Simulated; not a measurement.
# Nb5Pd4P4, a composed functional: a self-consistent calculation at fixed positions

Program: an electronic-structure code (development build), plane waves with its own PAW datasets. The cell is strained, with displaced atoms. It was generated, and needn't be a real material.

## Input

Lengths are in Å, energies in eV and positions fractional. Keys for the starting density, mixing and convergence are left out.

```yaml
crystal:
  lattice:
    - [0.028797, 0.021201, 3.643406]
    - [5.012552, -5.099015, 1.832465]
    - [5.07287, 5.188131, -1.750869]
  atoms:
    - { symbol: Nb, position: [0.985819, 0.995706, 0.994845] }
    - { symbol: Nb, position: [0.386028, 0.940776, 0.682769] }
    - { symbol: Nb, position: [0.307359, 0.311057, 0.946356] }
    - { symbol: Nb, position: [0.68868, 0.0534, 0.319427] }
    - { symbol: Nb, position: [0.693135, 0.688669, 0.070914] }
    - { symbol: Pd, position: [0.117109, 0.30385, 0.520719] }
    - { symbol: Pd, position: [0.418513, 0.485868, 0.288913] }
    - { symbol: Pd, position: [0.870067, 0.723859, 0.472237] }
    - { symbol: Pd, position: [0.584571, 0.524469, 0.699037] }
    - { symbol: P, position: [0.256258, 0.811349, 0.329795] }
    - { symbol: P, position: [0.068247, 0.688772, 0.833769] }
    - { symbol: P, position: [0.747965, 0.205798, 0.70663] }
    - { symbol: P, position: [0.969263, 0.300121, 0.182294] }
kpoints:
  mp_grid: { grid: [5, 3, 3], shift: [0.5, 0.5, 0.5] }
magnetization:
  spin_polarized: false
scf:
  occupations: { method: gaussian, width: 0.017 }
  lower_state_search: "off"
hamiltonian:
  pseudopotentials: { kind: paw }
  xc: { exchange: rpbe, correlation: pbe }
basis:
  ecutwfc: 420
```

## Result

- Free energy: -53761.6911 eV per cell, -4135.5147 eV per atom (its zero depends on the PAW datasets)
- Energy extrapolated to zero smearing: -53761.6906 eV per cell
- Valence electrons: 157
- k-points at the start of the run: 23
- Spin: not polarised

Electrons near each atom are the smooth valence density's integral over a sphere (radii in Å: Nb 1.40, Pd 1.40, P 1.39). The spheres may overlap, only waves up to 11 Å⁻¹ are summed, and the values aren't ionic charges.

| Atom | Electrons |
|---|---|
| Nb 1 | 11.63 |
| Nb 2 | 11.40 |
| Nb 3 | 11.53 |
| Nb 4 | 11.50 |
| Nb 5 | 11.47 |
| Pd 6 | 17.69 |
| Pd 7 | 17.78 |
| Pd 8 | 17.96 |
| Pd 9 | 17.78 |
| P 10 | 5.68 |
| P 11 | 5.23 |
| P 12 | 5.30 |
| P 13 | 5.29 |

Long-wave Fourier components of the smooth valence density, as its integral over the cell times exp(-iG·r), in electrons:

| h k l | d, Å | Re | Im |
|---|---|---|---|
| 0 0 1 | 7.271 | -18.2 | -1.64 |
| 0 1 0 | 7.146 | -16.8 | 2.22 |
| 0 1 -1 | 5.153 | 7.25 | -2.05 |
| 0 1 1 | 5.042 | 11.2 | -1.08 |
| 0 0 2 | 3.635 | 5.78 | -0.04 |
| 0 2 0 | 3.573 | 4.14 | 3.39 |
| 1 0 0 | 3.447 | -6.20 | 3.28 |
| 1 1 0 | 3.444 | -5.05 | 1.72 |
| 1 1 -1 | 3.422 | -7.47 | 2.97 |
| 1 0 -1 | 3.409 | -7.72 | 0.79 |
| 0 1 -2 | 3.269 | 7.15 | -3.64 |
| 0 2 -1 | 3.235 | 10.9 | -3.73 |
| 0 1 2 | 3.212 | 11.1 | 2.72 |
| 0 2 1 | 3.179 | 3.13 | -2.74 |

This state isn't known to be the ground state.
